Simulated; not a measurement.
# Mo4Se8Ga, a composed functional: a self-consistent calculation at fixed positions

Program: an electronic-structure code (development build), plane waves with its own PAW datasets. The cell matches entry 4003986 of the Crystallography Open Database, at 1.027 times its volume per atom.

## Input

Lengths are in Å, energies in eV and positions fractional. Keys for the starting density, mixing and convergence are left out.

```yaml
crystal:
  lattice:
    - [0.0, 5.12571134, 5.12571134]
    - [5.12571134, 0.0, 5.12571134]
    - [5.12571134, 5.12571134, 0.0]
  atoms:
    - { symbol: Mo, position: [0.39925, 0.39925, 0.39925] }
    - { symbol: Mo, position: [0.80225, 0.39925, 0.39925] }
    - { symbol: Mo, position: [0.39925, 0.39925, 0.80225] }
    - { symbol: Mo, position: [0.39925, 0.80225, 0.39925] }
    - { symbol: Se, position: [0.63624, 0.63624, 0.63624] }
    - { symbol: Se, position: [0.09128, 0.63624, 0.63624] }
    - { symbol: Se, position: [0.63624, 0.63624, 0.09128] }
    - { symbol: Se, position: [0.63624, 0.09128, 0.63624] }
    - { symbol: Se, position: [0.13655, 0.13655, 0.13655] }
    - { symbol: Se, position: [0.59035, 0.13655, 0.13655] }
    - { symbol: Se, position: [0.13655, 0.13655, 0.59035] }
    - { symbol: Se, position: [0.13655, 0.59035, 0.13655] }
    - { symbol: Ga, position: [0.0, 0.0, 0.0] }
kpoints:
  mp_grid: { grid: [3, 3, 3], shift: [0.0, 0.0, 0.0] }
magnetization:
  spin_polarized: false
scf:
  occupations: { method: fermi_dirac }
  lower_state_search: "off"
hamiltonian:
  pseudopotentials: { kind: paw }
  xc: { exchange: { b88: 0.11, rpw86: 0.89 }, correlation: lda }
basis:
  ecutwfc: 420
```

## Result

- Free energy: -68322.0291 eV per cell, -5255.5407 eV per atom (its zero depends on the PAW datasets)
- Energy extrapolated to zero smearing: -68321.9046 eV per cell
- Valence electrons: 197
- k-points at the start of the run: 4
- Spin: not polarised

Electrons near each atom are the smooth valence density's integral over a sphere (radii in Å: Mo 1.40, Se 1.40, Ga 1.40). The spheres may overlap, only waves up to 11 Å⁻¹ are summed, and the values aren't ionic charges.

| Atom | Electrons |
|---|---|
| Mo 1 | 12.79 |
| Mo 2 | 12.79 |
| Mo 3 | 12.79 |
| Mo 4 | 12.79 |
| Se 5 | 15.26 |
| Se 6 | 15.26 |
| Se 7 | 15.26 |
| Se 8 | 15.26 |
| Se 9 | 15.15 |
| Se 10 | 15.15 |
| Se 11 | 15.15 |
| Se 12 | 15.15 |
| Ga 13 | 12.20 |

Long-wave Fourier components of the smooth valence density, as its integral over the cell times exp(-iG·r), in electrons:

| h k l | d, Å | Re | Im |
|---|---|---|---|
| 0 0 1 | 5.919 | -13.3 | -9.85 |
| 0 1 0 | 5.919 | -13.3 | -9.85 |
| 1 0 0 | 5.919 | -13.3 | -9.85 |
| 1 1 1 | 5.919 | -13.3 | 9.85 |
| 0 1 1 | 5.126 | 8.92 | 0.00 |
| 1 0 1 | 5.126 | 8.92 | 0.00 |
| 1 1 0 | 5.126 | 8.92 | 0.00 |
| 0 1 -1 | 3.624 | 15.2 | 0.00 |
| 1 0 -1 | 3.624 | 15.2 | 0.00 |
| 1 1 2 | 3.624 | 15.2 | 0.00 |
| 1 2 1 | 3.624 | 15.2 | 0.00 |
| 1 -1 0 | 3.624 | 15.2 | 0.00 |
| 2 1 1 | 3.624 | 15.2 | 0.00 |
| 0 1 2 | 3.091 | 15.8 | -10.5 |

This state isn't known to be the ground state.
